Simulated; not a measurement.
# AlPdH2Mg2O3, PBE: a self-consistent calculation at fixed positions

Program: an electronic-structure code (development build), plane waves with its own PAW datasets. The cell is a stack of two films. It was generated, and needn't be a real material.

## Input

Lengths are in Å, energies in eV and positions fractional. Keys for the starting density, mixing and convergence are left out.

```yaml
crystal:
  lattice:
    - [3.092772, 0.048658, 0.014584]
    - [-0.827235, -2.933381, 0.053921]
    - [0.051762, -0.219317, 10.609671]
  atoms:
    - { symbol: Al, position: [0.38645, 0.912879, 0.213527] }
    - { symbol: Pd, position: [0.904775, 0.437454, 0.066511] }
    - { symbol: H, position: [0.344597, 0.05701, 0.655939] }
    - { symbol: H, position: [0.062113, 0.445039, 0.54783] }
    - { symbol: Mg, position: [0.081928, 0.448039, 0.834048] }
    - { symbol: Mg, position: [0.392493, 0.10386, 0.376495] }
    - { symbol: O, position: [0.39912, 0.151505, 0.741206] }
    - { symbol: O, position: [0.085973, 0.453247, 0.463975] }
    - { symbol: O, position: [0.720694, 0.777231, 0.935951] }
kpoints:
  mp_grid: { grid: [6, 6, 2], shift: [0.5, 0.5, 0.0] }
magnetization:
  spin_polarized: false
scf:
  occupations: { method: fermi_dirac }
  lower_state_search: "off"
hamiltonian:
  pseudopotentials: { kind: paw }
  xc: pbe
basis:
  ecutwfc: 420
```

## Result

- Free energy: -13090.1250 eV per cell, -1454.4583 eV per atom (its zero depends on the PAW datasets)
- Energy extrapolated to zero smearing: -13090.0941 eV per cell
- Valence electrons: 61
- k-points at the start of the run: 36
- Spin: not polarised

Electrons near each atom are the smooth valence density's integral over a sphere (radii in Å: Al 1.40, Pd 1.40, H 0.66, Mg 1.40, O 0.95). The spheres may overlap, only waves up to 11 Å⁻¹ are summed, and the values aren't ionic charges.

| Atom | Electrons |
|---|---|
| Al 1 | 2.76 |
| Pd 2 | 17.68 |
| H 3 | 1.08 |
| H 4 | 1.28 |
| Mg 5 | 9.83 |
| Mg 6 | 9.90 |
| O 7 | 5.91 |
| O 8 | 5.99 |
| O 9 | 5.73 |

Long-wave Fourier components of the smooth valence density, as its integral over the cell times exp(-iG·r), in electrons:

| h k l | d, Å | Re | Im |
|---|---|---|---|
| 0 0 1 | 10.603 | 12.4 | -0.15 |
| 0 0 2 | 5.301 | 8.15 | 8.57 |
| 0 0 3 | 3.534 | 0.00 | -19.9 |
| 1 0 0 | 2.963 | 9.32 | -2.99 |
| 0 1 0 | 2.918 | -12.1 | -11.5 |
| 1 0 1 | 2.869 | 13.8 | 14.6 |
| 0 1 1 | 2.843 | -12.4 | 2.01 |
| 1 0 -1 | 2.839 | 7.72 | 12.9 |
| 0 1 -1 | 2.785 | -10.8 | 5.31 |
| 0 0 4 | 2.651 | -4.73 | -7.51 |
| 1 0 2 | 2.609 | 17.9 | 3.75 |
| 0 1 2 | 2.602 | -9.35 | 8.37 |
| 1 0 -2 | 2.564 | 0.62 | 13.5 |
| 0 1 -2 | 2.514 | -8.96 | -1.88 |

This state isn't known to be the ground state.
